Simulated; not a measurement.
# Nd2In4P4, PBE +U: a self-consistent calculation at fixed positions

Program: an electronic-structure code (development build), plane waves with its own PAW datasets. The cell is a known structure type with other elements put in, at an estimated volume. It was generated, and needn't be a real material.

## Input

Lengths are in Å, energies in eV and positions fractional. Keys for the starting density, mixing and convergence are left out.

```yaml
crystal:
  lattice:
    - [4.06992339, 0.0, 0.0]
    - [-2.0349617, 3.52466103, 0.0]
    - [0.0, 0.0, 17.53907608]
  atoms:
    - { symbol: Nd, position: [0.0, 0.0, 0.0], spin: 7.0 }
    - { symbol: Nd, position: [0.0, 0.0, 0.5], spin: 7.0 }
    - { symbol: In, position: [0.6667, 0.3333, 0.17155] }
    - { symbol: In, position: [0.3334, 0.6667, 0.67155] }
    - { symbol: In, position: [0.6667, 0.3333, 0.32845] }
    - { symbol: In, position: [0.3333, 0.6666, 0.82845] }
    - { symbol: P, position: [0.3333, 0.6667, 0.10706] }
    - { symbol: P, position: [0.6666, 0.3333, 0.60706] }
    - { symbol: P, position: [0.3333, 0.6667, 0.39294] }
    - { symbol: P, position: [0.6667, 0.3334, 0.89294] }
kpoints:
  mp_grid: { grid: [5, 5, 1], shift: [0.0, 0.0, 0.5] }
magnetization:
  spin_polarized: true
scf:
  occupations: { method: cold, width: 0.0309 }
  lower_state_search: "off"
hamiltonian:
  pseudopotentials: { kind: paw }
  xc: pbe
  hubbard:
    projectors: all-electron-ortho-atomic
    sites: [{ species: Nd, l: f, u_eff: 4.42 }]
basis:
  ecutwfc: 420
```

## Result

- Free energy: -40080.6351 eV per cell, -4008.0635 eV per atom (its zero depends on the PAW datasets)
- Valence electrons: 100
- Spin: collinear
- Total spin moment of the cell: about 8.0 μB

Electrons near each atom are the smooth valence density's integral over a sphere (radii in Å: Nd 1.40, In 1.40, P 1.39). The spheres may overlap, only waves up to 11 Å⁻¹ are summed, and the values aren't ionic charges. The spin moments are the program's own, from other spheres that don't overlap.

| Atom | Electrons | Spin moment, μB |
|---|---|---|
| Nd 1 | 11.69 | 3.73 |
| Nd 2 | 11.69 | 3.73 |
| In 3 | 11.53 | 0.00 |
| In 4 | 11.53 | 0.00 |
| In 5 | 11.53 | 0.00 |
| In 6 | 11.53 | 0.00 |
| P 7 | 4.59 | -0.01 |
| P 8 | 4.59 | -0.01 |
| P 9 | 4.59 | -0.01 |
| P 10 | 4.59 | -0.01 |

Long-wave Fourier components of the smooth valence density, as its integral over the cell times exp(-iG·r), in electrons:

| h k l | d, Å | Re | Im |
|---|---|---|---|
| 0 0 2 | 8.770 | 2.64 | 0.00 |
| 0 0 4 | 4.385 | -7.40 | 0.00 |
| 1 0 0 | 3.525 | -6.22 | 0.00 |
| 0 1 0 | 3.525 | -6.22 | 0.00 |
| 1 -1 0 | 3.525 | -6.23 | 0.00 |
| 0 1 1 | 3.456 | -20.6 | -0.01 |
| 0 1 -1 | 3.456 | 20.6 | 0.00 |
| 1 0 1 | 3.456 | 20.6 | -0.01 |
| 1 0 -1 | 3.456 | -20.6 | 0.00 |
| 1 -1 1 | 3.456 | -20.6 | 0.01 |
| 1 -1 -1 | 3.456 | 20.6 | -0.01 |
| 0 1 2 | 3.270 | 22.9 | 0.00 |
| 0 1 -2 | 3.270 | 22.9 | 0.01 |
| 1 0 2 | 3.270 | 22.9 | 0.00 |

This state isn't known to be the ground state. An open f shell has many self-consistent states, and a run often ends in a higher one.
